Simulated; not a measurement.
# Si2TaNb2, a composed functional: a self-consistent calculation at fixed positions

Program: an electronic-structure code (development build), plane waves with its own PAW datasets. The cell is a known structure type with other elements put in, then strained and with its atoms displaced. It was generated, and needn't be a real material.

## Input

Lengths are in Å, energies in eV and positions fractional. Keys for the starting density, mixing and convergence are left out.

```yaml
crystal:
  lattice:
    - [-0.028792, 3.94535, -0.000722]
    - [3.95697, -0.028792, 0.008752]
    - [1.953498, 1.959152, -4.774899]
  atoms:
    - { symbol: Si, position: [0.362517, 0.36723, 0.262054] }
    - { symbol: Si, position: [0.560837, 0.585451, 0.788118] }
    - { symbol: Ta, position: [0.018539, 0.0423, 0.982634] }
    - { symbol: Nb, position: [0.730402, 0.235152, 0.525455] }
    - { symbol: Nb, position: [0.230455, 0.696205, 0.535861] }
kpoints:
  mp_grid: { grid: [3, 3, 3], shift: [0, 0, 0] }
magnetization:
  spin_polarized: false
scf:
  occupations: { method: fermi_dirac }
hamiltonian:
  pseudopotentials: { kind: paw }
  xc:
    exchange: pbe
    correlation: pbe
    exx: { coeff: 0.263, omega: 0.176 }
basis:
  ecutwfc: 420
```

## Result

The hybrid ran on the mesh above. Its free energy and density were then corrected to a 5×5×4 mesh, by adding the change that a PBE run showed between the two meshes.

- Free energy: -20311.3586 eV per cell, -4062.2717 eV per atom (its zero depends on the PAW datasets)
- Valence electrons: 47
- k-points at the start of the run: 14
- Spin: not polarised

Electrons near each atom are the smooth valence density's integral over a sphere (radii in Å: Si 1.40, Ta 1.40, Nb 1.40). The spheres may overlap, only waves up to 11 Å⁻¹ are summed, and the values aren't ionic charges.

| Atom | Electrons |
|---|---|
| Si 1 | 4.43 |
| Si 2 | 4.67 |
| Ta 3 | 11.00 |
| Nb 4 | 12.17 |
| Nb 5 | 12.25 |

Long-wave Fourier components of the smooth valence density, as its integral over the cell times exp(-iG·r), in electrons:

| h k l | d, Å | Re | Im |
|---|---|---|---|
| 0 0 1 | 4.779 | -9.55 | 4.83 |
| 0 1 0 | 3.662 | 2.94 | -3.01 |
| 0 1 1 | 3.650 | 6.94 | -1.24 |
| 1 0 1 | 3.647 | 6.26 | -0.29 |
| 1 0 0 | 3.646 | 5.11 | -1.67 |
| 1 -1 0 | 2.814 | -4.79 | 2.31 |
| 1 1 1 | 2.773 | -4.97 | -3.05 |
| 0 1 -1 | 2.487 | 6.82 | -0.98 |
| 1 0 2 | 2.479 | 5.07 | 0.66 |
| 1 0 -1 | 2.478 | 5.05 | -0.97 |
| 0 1 2 | 2.476 | 5.10 | -0.25 |
| 1 -1 1 | 2.429 | 14.4 | -1.68 |
| 1 -1 -1 | 2.421 | 15.1 | 1.25 |
| 1 1 0 | 2.402 | 14.0 | 1.69 |

This state isn't known to be the ground state.
